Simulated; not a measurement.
# Sc4Hg4, r2SCAN: a self-consistent calculation at fixed positions

Program: an electronic-structure code (development build), plane waves with its own PAW datasets. The cell is a crystal's, with a point defect. It was generated, and needn't be a real material.

## Input

Lengths are in Å, energies in eV and positions fractional. Keys for the starting density, mixing and convergence are left out.

```yaml
crystal:
  lattice:
    - [7.068911, 0.058198, -0.240156]
    - [0.058198, 7.047478, -0.095458]
    - [-0.120078, -0.047729, 3.561282]
  atoms:
    - { symbol: Sc, position: [0.236156, 0.280571, 0.580655] }
    - { symbol: Sc, position: [0.262836, 0.791175, 0.517984] }
    - { symbol: Sc, position: [0.788986, 0.235638, 0.555713] }
    - { symbol: Hg, position: [0.705729, 0.733326, 0.505159] }
    - { symbol: Hg, position: [0.997554, 0.013019, 0.944178] }
    - { symbol: Hg, position: [0.959987, 0.515339, 0.988715] }
    - { symbol: Hg, position: [0.473142, 0.070387, 0.987696] }
    - { symbol: Sc, position: [0.511196, 0.535112, 0.9412] }
kpoints:
  mp_grid: { grid: [3, 3, 5], shift: [0.0, 0.0, 0.0] }
magnetization:
  spin_polarized: false
scf:
  occupations: { method: fermi_dirac }
  lower_state_search: "off"
hamiltonian:
  pseudopotentials: { kind: paw }
  xc: r2scan
basis:
  ecutwfc: 500
```

## Result

- Free energy: -63874.3382 eV per cell, -7984.2923 eV per atom (its zero depends on the PAW datasets)
- Energy extrapolated to zero smearing: -63874.1929 eV per cell
- Valence electrons: 124
- k-points at the start of the run: 23
- Spin: not polarised

Electrons near each atom are the smooth valence density's integral over a sphere (radii in Å: Sc 1.40, Hg 1.40). The spheres may overlap, only waves up to 11 Å⁻¹ are summed, and the values aren't ionic charges.

| Atom | Electrons |
|---|---|
| Sc 1 | 9.52 |
| Sc 2 | 9.42 |
| Sc 3 | 9.57 |
| Hg 4 | 18.74 |
| Hg 5 | 18.79 |
| Hg 6 | 18.72 |
| Hg 7 | 18.74 |
| Sc 8 | 9.62 |

Long-wave Fourier components of the smooth valence density, as its integral over the cell times exp(-iG·r), in electrons:

| h k l | d, Å | Re | Im |
|---|---|---|---|
| 1 0 0 | 7.056 | 5.58 | 10.0 |
| 0 1 0 | 7.045 | 6.58 | 2.90 |
| 1 1 0 | 5.024 | -14.9 | -11.2 |
| 1 -1 0 | 4.948 | 3.86 | -5.67 |
| 0 0 1 | 3.554 | 14.1 | 16.8 |
| 2 0 0 | 3.528 | 14.6 | 6.81 |
| 0 2 0 | 3.522 | 9.65 | -17.0 |
| 1 0 -1 | 3.264 | 7.29 | -7.50 |
| 0 1 -1 | 3.207 | 0.91 | -13.6 |
| 2 1 0 | 3.174 | 16.0 | -8.62 |
| 1 2 0 | 3.171 | 21.8 | 4.15 |
| 0 1 1 | 3.140 | 9.74 | -9.53 |
| 2 -1 0 | 3.136 | -2.66 | 9.43 |
| 1 -2 0 | 3.133 | 4.58 | -13.0 |

This state isn't known to be the ground state.
